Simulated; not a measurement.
# CdBi2HoO4, a composed functional: a self-consistent calculation at fixed positions

Program: an electronic-structure code (development build), plane waves with its own PAW datasets. The cell is a known structure type with other elements put in, at an estimated volume. It was generated, and needn't be a real material.

## Input

Lengths are in Å, energies in eV and positions fractional. Keys for the starting density, mixing and convergence are left out.

```yaml
crystal:
  lattice:
    - [3.692017, 0.0, 0.0]
    - [0.0, 3.692017, 0.0]
    - [0.0, 0.0, 9.055032]
  atoms:
    - { symbol: Cd, position: [0.0, 0.0, 0.5] }
    - { symbol: Bi, position: [0.5, 0.5, 0.7416] }
    - { symbol: Bi, position: [0.5, 0.5, 0.2584] }
    - { symbol: Ho, position: [0.0, 0.0, 0.0] }
    - { symbol: O, position: [0.5, 0.0, 0.858] }
    - { symbol: O, position: [0.0, 0.5, 0.858] }
    - { symbol: O, position: [0.5, 0.0, 0.142] }
    - { symbol: O, position: [0.0, 0.5, 0.142] }
kpoints:
  mp_grid: { grid: [5, 5, 2], shift: [0.5, 0.5, 0.5] }
magnetization:
  spin_polarized: false
scf:
  occupations: { method: fermi_dirac }
  lower_state_search: "off"
hamiltonian:
  pseudopotentials: { kind: paw }
  xc: { exchange: rpw86, correlation: vwn5 }
basis:
  ecutwfc: 420
```

## Result

- Free energy: -47305.0833 eV per cell, -5913.1354 eV per atom (its zero depends on the PAW datasets)
- Energy extrapolated to zero smearing: -47304.8283 eV per cell
- Valence electrons: 95
- k-points at the start of the run: 6
- Spin: not polarised

Electrons near each atom are the smooth valence density's integral over a sphere (radii in Å: Cd 1.40, Bi 1.40, Ho 1.40, O 0.95). The spheres may overlap, only waves up to 11 Å⁻¹ are summed, and the values aren't ionic charges.

| Atom | Electrons |
|---|---|
| Cd 1 | 18.78 |
| Bi 2 | 13.03 |
| Bi 3 | 13.03 |
| Ho 4 | 19.36 |
| O 5 | 5.87 |
| O 6 | 5.87 |
| O 7 | 5.87 |
| O 8 | 5.87 |

Long-wave Fourier components of the smooth valence density, as its integral over the cell times exp(-iG·r), in electrons:

| h k l | d, Å | Re | Im |
|---|---|---|---|
| 0 0 1 | 9.055 | 14.0 | 0.00 |
| 0 0 2 | 4.527 | 7.33 | 0.00 |
| 0 1 0 | 3.692 | 11.7 | 0.00 |
| 1 0 0 | 3.692 | 11.7 | 0.00 |
| 0 1 1 | 3.419 | 1.32 | 0.00 |
| 0 1 -1 | 3.419 | 1.32 | 0.00 |
| 1 0 1 | 3.419 | 1.32 | 0.00 |
| 1 0 -1 | 3.419 | 1.32 | 0.00 |
| 0 0 3 | 3.018 | -13.6 | 0.00 |
| 0 1 2 | 2.861 | 41.2 | 0.00 |
| 0 1 -2 | 2.861 | 41.2 | 0.00 |
| 1 0 2 | 2.861 | 41.2 | 0.00 |
| 1 0 -2 | 2.861 | 41.2 | 0.00 |
| 1 1 0 | 2.611 | 21.2 | 0.00 |

This state isn't known to be the ground state.
